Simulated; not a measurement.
# Tl3Y3Mg3, r2SCAN: a self-consistent calculation at fixed positions

Program: an electronic-structure code (development build), plane waves with its own PAW datasets. The cell is strained, with displaced atoms. It was generated, and needn't be a real material.

## Input

Lengths are in Å, energies in eV and positions fractional. Keys for the starting density, mixing and convergence are left out.

```yaml
crystal:
  lattice:
    - [3.767354, 6.45285, -0.052274]
    - [-3.652268, 6.386405, -0.02956]
    - [-0.013917, -0.028949, 4.674509]
  atoms:
    - { symbol: Tl, position: [0.312457, 0.30172, 0.52962] }
    - { symbol: Tl, position: [0.70177, 0.622411, 0.482034] }
    - { symbol: "Y", position: [0.594156, 0.399936, 0.024404] }
    - { symbol: "Y", position: [0.491193, 0.987069, 0.933797] }
    - { symbol: "Y", position: [0.968596, 0.589508, 0.005533] }
    - { symbol: Tl, position: [0.004109, 0.048524, 0.985795] }
    - { symbol: Mg, position: [0.21979, 0.76374, 0.449004] }
    - { symbol: Mg, position: [0.742341, 0.035153, 0.465366] }
    - { symbol: Mg, position: [0.053791, 0.242445, 0.472716] }
kpoints:
  mp_grid: { grid: [3, 3, 4], shift: [0.5, 0.0, 0.0] }
magnetization:
  spin_polarized: false
scf:
  occupations: { method: fermi_dirac }
  lower_state_search: "off"
hamiltonian:
  pseudopotentials: { kind: paw }
  xc: r2scan
basis:
  ecutwfc: 500
```

## Result

- Free energy: -51735.0146 eV per cell, -5748.3350 eV per atom (its zero depends on the PAW datasets)
- Energy extrapolated to zero smearing: -51734.9793 eV per cell
- Valence electrons: 102
- k-points at the start of the run: 19
- Spin: not polarised

Electrons near each atom are the smooth valence density's integral over a sphere (radii in Å: Tl 1.40, Y 1.40, Mg 1.40). The spheres may overlap, only waves up to 11 Å⁻¹ are summed, and the values aren't ionic charges.

| Atom | Electrons |
|---|---|
| Tl 1 | 11.71 |
| Tl 2 | 11.59 |
| Y 3 | 8.83 |
| Y 4 | 8.88 |
| Y 5 | 8.82 |
| Tl 6 | 11.52 |
| Mg 7 | 8.85 |
| Mg 8 | 9.00 |
| Mg 9 | 9.46 |

Long-wave Fourier components of the smooth valence density, as the integral over the cell of the density times exp(-iG·r), in electrons:

| h k l | d, Å | Re | Im |
|---|---|---|---|
| 1 0 0 | 6.473 | 5.68 | 3.55 |
| 1 1 0 | 6.418 | -3.34 | -2.78 |
| 0 1 0 | 6.374 | 3.12 | -7.94 |
| 0 0 1 | 4.674 | -11.8 | -2.62 |
| 1 0 -1 | 3.810 | -0.83 | 9.54 |
| 1 1 -1 | 3.801 | 6.97 | 5.99 |
| 0 1 -1 | 3.771 | 1.32 | -1.07 |
| 1 0 1 | 3.769 | 3.12 | 2.96 |
| 0 1 1 | 3.767 | 6.29 | 4.32 |
| 1 1 1 | 3.756 | 5.76 | -5.64 |
| 2 1 0 | 3.736 | 8.60 | -7.57 |
| 1 -1 0 | 3.709 | 8.61 | -0.08 |
| 1 2 0 | 3.678 | 10.1 | 8.38 |
| 2 0 0 | 3.237 | 0.42 | -9.82 |

This state isn't known to be the ground state.
